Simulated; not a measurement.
# Rh2Eu, r2SCAN: a self-consistent calculation at fixed positions

Program: an electronic-structure code (development build), plane waves with its own PAW datasets. The cell is a known structure type with other elements put in, at an estimated volume. It was generated, and needn't be a real material.

## Input

Lengths are in Å, energies in eV and positions fractional. Keys for the starting density, mixing and convergence are left out.

```yaml
crystal:
  lattice:
    - [0.0, 4.118495, 0.0]
    - [4.118495, 0.0, 0.0]
    - [2.059248, 2.059248, -4.898888]
  atoms:
    - { symbol: Rh, position: [0.75, 0.25, 0.5] }
    - { symbol: Rh, position: [0.25, 0.75, 0.5] }
    - { symbol: Eu, position: [0.0, 0.0, 0.0] }
kpoints:
  mp_grid: { grid: [5, 5, 4], shift: [0.5, 0.5, 0.0] }
magnetization:
  spin_polarized: false
scf:
  occupations: { method: gaussian, width: 0.0109 }
  lower_state_search: standard
hamiltonian:
  pseudopotentials: { kind: paw }
  xc: r2scan
basis:
  ecutwfc: 500
```

## Result

- Free energy: -21602.2766 eV per cell, -7200.7589 eV per atom (its zero depends on the PAW datasets)
- Energy extrapolated to zero smearing: -21602.2762 eV per cell
- Valence electrons: 51
- k-points at the start of the run: 33
- Spin: not polarised

Electrons near each atom are the smooth valence density's integral over a sphere (radii in Å: Rh 1.40, Eu 1.40). The spheres may overlap, only waves up to 11 Å⁻¹ are summed, and the values aren't ionic charges.

| Atom | Electrons |
|---|---|
| Rh 1 | 15.97 |
| Rh 2 | 15.97 |
| Eu 3 | 14.58 |

Long-wave Fourier components of the smooth valence density, as its integral over the cell times exp(-iG·r), in electrons:

| h k l | d, Å | Re | Im |
|---|---|---|---|
| 0 0 1 | 4.899 | -15.4 | 0.00 |
| 0 1 0 | 3.797 | 11.4 | 0.00 |
| 0 1 1 | 3.797 | 11.4 | 0.00 |
| 1 0 0 | 3.797 | 11.4 | 0.00 |
| 1 0 1 | 3.797 | 11.4 | 0.00 |
| 1 1 1 | 2.912 | -11.5 | 0.00 |
| 1 -1 0 | 2.912 | -11.5 | 0.00 |
| 0 1 2 | 2.559 | 8.16 | 0.00 |
| 0 1 -1 | 2.559 | 8.16 | 0.00 |
| 1 0 2 | 2.559 | 8.16 | 0.00 |
| 1 0 -1 | 2.559 | 8.16 | 0.00 |
| 1 1 0 | 2.503 | 26.0 | 0.00 |
| 1 1 2 | 2.503 | 26.0 | 0.00 |
| 1 -1 1 | 2.503 | 26.0 | 0.00 |

This state isn't known to be the ground state.
